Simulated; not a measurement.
# Na4O8Ru2Si2, PBEsol: a self-consistent calculation at fixed positions

Program: an electronic-structure code (development build), plane waves with its own PAW datasets. The cell is a known structure type with other elements put in, at an estimated volume. It was generated, and needn't be a real material.

## Input

Lengths are in Å, energies in eV and positions fractional. Keys for the starting density, mixing and convergence are left out.

```yaml
crystal:
  lattice:
    - [5.354352, 0.0, 0.0]
    - [-0.001026, 7.213644, 0.0]
    - [0.0, 0.0, 5.633884]
  atoms:
    - { symbol: Na, position: [0.4842, 0.2504, 0.3212] }
    - { symbol: Na, position: [0.9842, 0.7504, 0.6788] }
    - { symbol: O, position: [0.9246, 0.2229, 0.3818] }
    - { symbol: O, position: [0.4246, 0.7229, 0.6182] }
    - { symbol: O, position: [0.4215, 0.5471, 0.1547] }
    - { symbol: O, position: [0.9215, 0.0471, 0.8453] }
    - { symbol: O, position: [0.3664, 0.9518, 0.2047] }
    - { symbol: O, position: [0.8664, 0.4518, 0.7953] }
    - { symbol: Na, position: [0.9967, 0.4862, 0.1804] }
    - { symbol: Na, position: [0.4967, 0.9862, 0.8196] }
    - { symbol: Ru, position: [0.0, 0.0, 0.1855] }
    - { symbol: Ru, position: [0.5, 0.5, 0.8145] }
    - { symbol: O, position: [0.8346, 0.7733, 0.2925] }
    - { symbol: O, position: [0.3346, 0.2733, 0.7075] }
    - { symbol: Si, position: [0.0061, 0.2451, 0.6845] }
    - { symbol: Si, position: [0.5061, 0.7451, 0.3155] }
kpoints:
  mp_grid: { grid: [4, 3, 3], shift: [0.0, 0.0, 0.0] }
magnetization:
  spin_polarized: false
scf:
  occupations: { method: gaussian, width: 0.1178 }
  lower_state_search: "off"
hamiltonian:
  pseudopotentials: { kind: paw }
  xc: pbesol
basis:
  ecutwfc: 420
```

## Result

- Free energy: -23266.9130 eV per cell, -1454.1821 eV per atom (its zero depends on the PAW datasets)
- Energy extrapolated to zero smearing: -23266.8434 eV per cell
- Valence electrons: 124
- k-points at the start of the run: 14
- Spin: not polarised

Electrons near each atom are the smooth valence density's integral over a sphere (radii in Å: Na 1.40, O 0.95, Ru 1.40, Si 1.40). The spheres may overlap, only waves up to 11 Å⁻¹ are summed, and the values aren't ionic charges.

| Atom | Electrons |
|---|---|
| Na 1 | 8.40 |
| Na 2 | 8.40 |
| O 3 | 5.72 |
| O 4 | 5.72 |
| O 5 | 5.72 |
| O 6 | 5.72 |
| O 7 | 5.70 |
| O 8 | 5.70 |
| Na 9 | 8.47 |
| Na 10 | 8.47 |
| Ru 11 | 15.47 |
| Ru 12 | 15.47 |
| O 13 | 5.73 |
| O 14 | 5.73 |
| Si 15 | 5.23 |
| Si 16 | 5.23 |

Long-wave Fourier components of the smooth valence density, as its integral over the cell times exp(-iG·r), in electrons:

| h k l | d, Å | Re | Im |
|---|---|---|---|
| 0 0 1 | 5.634 | 6.71 | 0.00 |
| 0 1 1 | 4.440 | -2.50 | -13.0 |
| 0 1 -1 | 4.440 | 2.50 | 13.0 |
| 1 -1 0 | 4.300 | 16.2 | -1.93 |
| 1 1 0 | 4.299 | 12.0 | 0.13 |
| 1 0 1 | 3.881 | -0.53 | -15.6 |
| 1 0 -1 | 3.881 | 0.53 | 15.6 |
| 0 2 0 | 3.607 | 16.7 | 1.98 |
| 1 -1 1 | 3.418 | 3.00 | 2.11 |
| 1 -1 -1 | 3.418 | 3.00 | 2.11 |
| 1 1 1 | 3.418 | 4.99 | -3.01 |
| 1 1 -1 | 3.418 | 4.99 | -3.01 |
| 0 2 1 | 3.038 | 34.8 | 1.11 |
| 0 2 -1 | 3.038 | 34.8 | 1.11 |

This state isn't known to be the ground state.
